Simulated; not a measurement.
# As2AgCr, a composed functional: a self-consistent calculation at fixed positions

Program: an electronic-structure code (development build), plane waves with its own PAW datasets. The cell is a known structure type with other elements put in, at an estimated volume. It was generated, and needn't be a real material.

## Input

Lengths are in Å, energies in eV and positions fractional. Keys for the starting density, mixing and convergence are left out.

```yaml
crystal:
  lattice:
    - [1.717141, 2.974174, 0.0]
    - [-1.717141, 2.974174, 0.0]
    - [0.0, -1.982779, 7.091604]
  atoms:
    - { symbol: As, position: [0.125, 0.125, 0.375] }
    - { symbol: As, position: [0.875, 0.875, 0.625] }
    - { symbol: Ag, position: [0.0, 0.0, 0.0] }
    - { symbol: Cr, position: [0.5, 0.5, 0.5] }
kpoints:
  mp_grid: { grid: [4, 4, 2], shift: [0, 0, 0] }
magnetization:
  spin_polarized: false
scf:
  occupations: { method: fermi_dirac }
hamiltonian:
  pseudopotentials: { kind: paw }
  xc: { exchange: pbesol, correlation: pbesol, exx: { coeff: 0.289 } }
basis:
  ecutwfc: 420
```

## Result

The hybrid ran on the mesh above. Its free energy and density were then corrected to a 6×6×3 mesh, by adding the change that a PBEsol run showed between the two meshes.

- Free energy: -20556.7444 eV per cell, -5139.1861 eV per atom (its zero depends on the PAW datasets)
- Valence electrons: 63
- k-points at the start of the run: 14
- Spin: not polarised

Electrons near each atom are the smooth valence density's integral over a sphere (radii in Å: As 1.40, Ag 1.40, Cr 1.40). The spheres may overlap, only waves up to 11 Å⁻¹ are summed, and the values aren't ionic charges.

| Atom | Electrons |
|---|---|
| As 1 | 14.85 |
| As 2 | 14.85 |
| Ag 3 | 17.94 |
| Cr 4 | 15.14 |

Long-wave Fourier components of the smooth valence density, as its integral over the cell times exp(-iG·r), in electrons:

| h k l | d, Å | Re | Im |
|---|---|---|---|
| 0 0 1 | 7.092 | -14.9 | 0.00 |
| 0 0 2 | 3.546 | 24.4 | 0.00 |
| 0 1 0 | 2.946 | 17.0 | 0.00 |
| 1 0 0 | 2.946 | 17.0 | 0.00 |
| 1 1 -1 | 2.946 | 17.0 | 0.00 |
| 0 1 -1 | 2.864 | 21.4 | 0.00 |
| 1 1 0 | 2.864 | 21.4 | 0.00 |
| 1 0 -1 | 2.864 | 21.4 | 0.00 |
| 0 1 1 | 2.596 | 1.66 | 0.00 |
| 1 1 -2 | 2.596 | 1.70 | 0.00 |
| 1 0 1 | 2.596 | 1.66 | 0.00 |
| 1 1 1 | 2.438 | -9.57 | 0.00 |
| 0 1 -2 | 2.438 | -9.57 | 0.00 |
| 1 0 -2 | 2.438 | -9.57 | 0.00 |

This state isn't known to be the ground state.
